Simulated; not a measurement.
# Dy3B6Ru9, PBE: a self-consistent calculation at fixed positions

Program: an electronic-structure code (development build), plane waves with its own PAW datasets. The cell is a slab in vacuum. It was generated, and needn't be a real material.

## Input

Lengths are in Å, energies in eV and positions fractional. Keys for the starting density, mixing and convergence are left out.

```yaml
crystal:
  lattice:
    - [3.098039, 0.0, 0.0]
    - [0.009452, -5.72214, 0.0]
    - [0.0, 0.0, 21.583422]
  atoms:
    - { symbol: Dy, position: [0.03716, 0.909388, 0.04399] }
    - { symbol: Dy, position: [0.030224, 0.423777, 0.252897] }
    - { symbol: Dy, position: [0.028543, 0.915683, 0.470974] }
    - { symbol: B, position: [0.082233, 0.401576, 0.115191] }
    - { symbol: B, position: [0.016263, 0.939906, 0.326061] }
    - { symbol: B, position: [0.996513, 0.463248, 0.543785] }
    - { symbol: B, position: [0.008128, 0.903848, 0.193051] }
    - { symbol: B, position: [0.044689, 0.415506, 0.399784] }
    - { symbol: B, position: [0.979401, 0.939125, 0.62288] }
    - { symbol: Ru, position: [0.525749, 0.677977, 0.137549] }
    - { symbol: Ru, position: [0.510562, 0.227749, 0.365946] }
    - { symbol: Ru, position: [0.529284, 0.687795, 0.586855] }
    - { symbol: Ru, position: [0.535823, 0.175191, 0.138342] }
    - { symbol: Ru, position: [0.570001, 0.667229, 0.361013] }
    - { symbol: Ru, position: [0.531734, 0.20156, 0.592124] }
    - { symbol: Ru, position: [0.494219, 0.396115, 0.035361] }
    - { symbol: Ru, position: [0.578583, 0.940833, 0.254612] }
    - { symbol: Ru, position: [0.498477, 0.444093, 0.460549] }
kpoints:
  mp_grid: { grid: [6, 3, 1], shift: [0.5, 0.0, 0.0] }
magnetization:
  spin_polarized: false
scf:
  occupations: { method: fermi_dirac }
  lower_state_search: "off"
hamiltonian:
  pseudopotentials: { kind: paw }
  xc: pbe
basis:
  ecutwfc: 420
```

## Result

- Free energy: -85647.3894 eV per cell, -4758.1883 eV per atom (its zero depends on the PAW datasets)
- Energy extrapolated to zero smearing: -85646.1189 eV per cell
- Valence electrons: 222
- k-points at the start of the run: 9
- Spin: not polarised

Electrons near each atom are the smooth valence density's integral over a sphere (radii in Å: Dy 1.40, B 1.15, Ru 1.40). The spheres may overlap, only waves up to 11 Å⁻¹ are summed, and the values aren't ionic charges.

| Atom | Electrons |
|---|---|
| Dy 1 | 18.03 |
| Dy 2 | 17.94 |
| Dy 3 | 17.90 |
| B 4 | 3.21 |
| B 5 | 2.88 |
| B 6 | 2.76 |
| B 7 | 3.09 |
| B 8 | 3.67 |
| B 9 | 2.63 |
| Ru 10 | 15.30 |
| Ru 11 | 15.69 |
| Ru 12 | 15.17 |
| Ru 13 | 15.46 |
| Ru 14 | 15.42 |
| Ru 15 | 14.98 |
| Ru 16 | 15.06 |
| Ru 17 | 15.62 |
| Ru 18 | 15.66 |

Long-wave Fourier components of the smooth valence density, as its integral over the cell times exp(-iG·r), in electrons:

| h k l | d, Å | Re | Im |
|---|---|---|---|
| 0 0 1 | 21.583 | -33.6 | -89.4 |
| 0 0 2 | 10.792 | 30.7 | -32.5 |
| 0 0 3 | 7.194 | 2.23 | -10.2 |
| 0 1 0 | 5.722 | -2.89 | -0.16 |
| 0 1 1 | 5.531 | 3.58 | 2.38 |
| 0 1 -1 | 5.531 | 8.03 | -5.81 |
| 0 0 4 | 5.396 | -8.08 | -27.4 |
| 0 1 2 | 5.055 | 4.04 | -3.30 |
| 0 1 -2 | 5.055 | -0.15 | 12.7 |
| 0 1 3 | 4.478 | -0.79 | -4.80 |
| 0 1 -3 | 4.478 | -3.36 | -5.13 |
| 0 0 5 | 4.317 | 17.7 | -21.2 |
| 0 1 4 | 3.926 | 6.17 | 2.38 |
| 0 1 -4 | 3.926 | 3.54 | 5.10 |

This state isn't known to be the ground state.
